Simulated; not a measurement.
# PdPtF6, PBE: a self-consistent calculation at fixed positions

Program: an electronic-structure code (development build), plane waves with its own PAW datasets. The cell is strained, with displaced atoms. It was generated, and needn't be a real material. It carries a charge of -2 e.

## Input

Lengths are in Å, energies in eV and positions fractional. Keys for the starting density, mixing and convergence are left out.

```yaml
crystal:
  lattice:
    - [5.254316, 0.05029, -0.04579]
    - [-2.583606, 4.389925, 0.073692]
    - [-0.072407, -2.887818, 4.769198]
  atoms:
    - { symbol: Pd, position: [0.003765, 0.99507, 0.994548] }
    - { symbol: Pt, position: [0.496165, 0.9864, 0.49666] }
    - { symbol: F, position: [0.275007, 0.163873, 0.732482] }
    - { symbol: F, position: [0.570144, 0.846503, 0.736124] }
    - { symbol: F, position: [0.8935, 0.462379, 0.732005] }
    - { symbol: F, position: [0.731705, 0.840375, 0.263044] }
    - { symbol: F, position: [0.42294, 0.156516, 0.265627] }
    - { symbol: F, position: [0.111766, 0.543477, 0.259882] }
kpoints:
  mp_grid: { grid: [4, 5, 4], shift: [0.0, 0.5, 0.5] }
magnetization:
  spin_polarized: false
scf:
  occupations: { method: fermi_dirac, width: 0.0223 }
  lower_state_search: "off"
hamiltonian:
  pseudopotentials: { kind: paw }
  xc: pbe
total_charge: -2
basis:
  ecutwfc: 420
```

## Result

- Free energy: -24325.7357 eV per cell, -3040.7170 eV per atom (its zero depends on the PAW datasets)
- Energy extrapolated to zero smearing: -24325.7356 eV per cell
- Valence electrons: 80
- k-points at the start of the run: 40
- Spin: not polarised

Electrons near each atom are the smooth valence density's integral over a sphere (radii in Å: Pd 1.40, Pt 1.40, F 0.96). The spheres may overlap, only waves up to 11 Å⁻¹ are summed, and the values aren't ionic charges.

| Atom | Electrons |
|---|---|
| Pd 1 | 17.34 |
| Pt 2 | 17.84 |
| F 3 | 6.75 |
| F 4 | 6.81 |
| F 5 | 6.75 |
| F 6 | 6.75 |
| F 7 | 6.77 |
| F 8 | 6.78 |

Long-wave Fourier components of the smooth valence density, as the integral over the cell of the density times exp(-iG·r), in electrons:

| h k l | d, Å | Re | Im |
|---|---|---|---|
| 0 0 1 | 4.801 | -2.86 | 0.18 |
| 1 0 0 | 4.337 | -2.42 | -1.04 |
| 1 -1 0 | 4.307 | -2.60 | -0.11 |
| 0 1 -1 | 4.193 | -2.82 | -0.54 |
| 1 0 -1 | 3.855 | 27.9 | -0.46 |
| 0 1 0 | 3.803 | 27.7 | 1.56 |
| 1 -1 1 | 3.756 | 27.2 | -0.88 |
| 1 -1 -1 | 2.844 | 20.9 | -1.20 |
| 1 0 1 | 2.820 | 20.7 | 0.37 |
| 0 1 -2 | 2.759 | 20.2 | -0.56 |
| 2 -1 0 | 2.627 | 4.80 | -1.06 |
| 1 1 -1 | 2.589 | 4.86 | 1.08 |
| 1 -2 1 | 2.546 | 5.37 | -2.12 |
| 0 1 1 | 2.439 | 3.60 | -0.13 |

This state isn't known to be the ground state.
